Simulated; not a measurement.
# PtO3H2, PBE: a self-consistent calculation at fixed positions

Program: an electronic-structure code (development build), plane waves with its own PAW datasets. The system is an isolated atom, molecule or cluster in a periodic box.

## Input

Lengths are in Å, energies in eV and positions fractional. Keys for the starting density, mixing and convergence are left out.

```yaml
crystal:
  lattice:
    - [10.065628, 0.0, 0.0]
    - [0.0, 10.762529, 0.0]
    - [0.0, 0.0, 10.948967]
  atoms:
    - { symbol: Pt, position: [0.446496281, 0.609302503, 0.542445154] }
    - { symbol: O, position: [0.577088987, 0.6115333, 0.647365649] }
    - { symbol: O, position: [0.38358082, 0.4301877, 0.522231621] }
    - { symbol: H, position: [0.454006658, 0.358742977, 0.499988742] }
    - { symbol: O, position: [0.530725772, 0.641257023, 0.378297842] }
    - { symbol: H, position: [0.61641918, 0.594196684, 0.352634351] }
kpoints:
  mp_grid: { grid: [1, 1, 1], shift: [0.0, 0.0, 0.0] }
magnetization:
  spin_polarized: false
scf:
  occupations: { method: gaussian, width: 0.1544 }
  lower_state_search: "off"
hamiltonian:
  pseudopotentials: { kind: paw }
  xc: pbe
basis:
  ecutwfc: 420
```

## Result

- Free energy: -14249.1177 eV per cell, -2374.8530 eV per atom (its zero depends on the PAW datasets)
- Energy extrapolated to zero smearing: -14249.1154 eV per cell
- Valence electrons: 38
- k-points at the start of the run: 1
- Spin: not polarised

Electrons near each atom are the smooth valence density's integral over a sphere (radii in Å: Pt 1.40, O 0.95, H 0.66). The spheres may overlap, only waves up to 11 Å⁻¹ are summed, and the values aren't ionic charges.

| Atom | Electrons |
|---|---|
| Pt 1 | 17.20 |
| O 2 | 5.57 |
| O 3 | 5.61 |
| H 4 | 0.81 |
| O 5 | 5.66 |
| H 6 | 0.87 |

Long-wave Fourier components of the smooth valence density, as its integral over the cell times exp(-iG·r), in electrons:

| h k l | d, Å | Re | Im |
|---|---|---|---|
| 0 0 1 | 10.949 | -31.6 | 5.31 |
| 0 1 0 | 10.762 | -28.1 | 16.6 |
| 1 0 0 | 10.066 | -32.9 | -5.36 |
| 0 1 1 | 7.675 | 21.8 | -17.2 |
| 0 1 -1 | 7.675 | 25.4 | -8.09 |
| 1 0 1 | 7.410 | 28.2 | 2.21 |
| 1 0 -1 | 7.410 | 26.4 | 10.7 |
| 1 1 0 | 7.351 | 22.7 | -10.7 |
| 1 -1 0 | 7.351 | 25.6 | 20.0 |
| 1 1 1 | 6.103 | -18.9 | 10.3 |
| 1 1 -1 | 6.103 | -20.5 | 2.67 |
| 1 -1 1 | 6.103 | -22.9 | -13.6 |
| 1 -1 -1 | 6.103 | -18.6 | -21.0 |
| 0 0 2 | 5.474 | 17.4 | -8.24 |

This state isn't known to be the ground state.
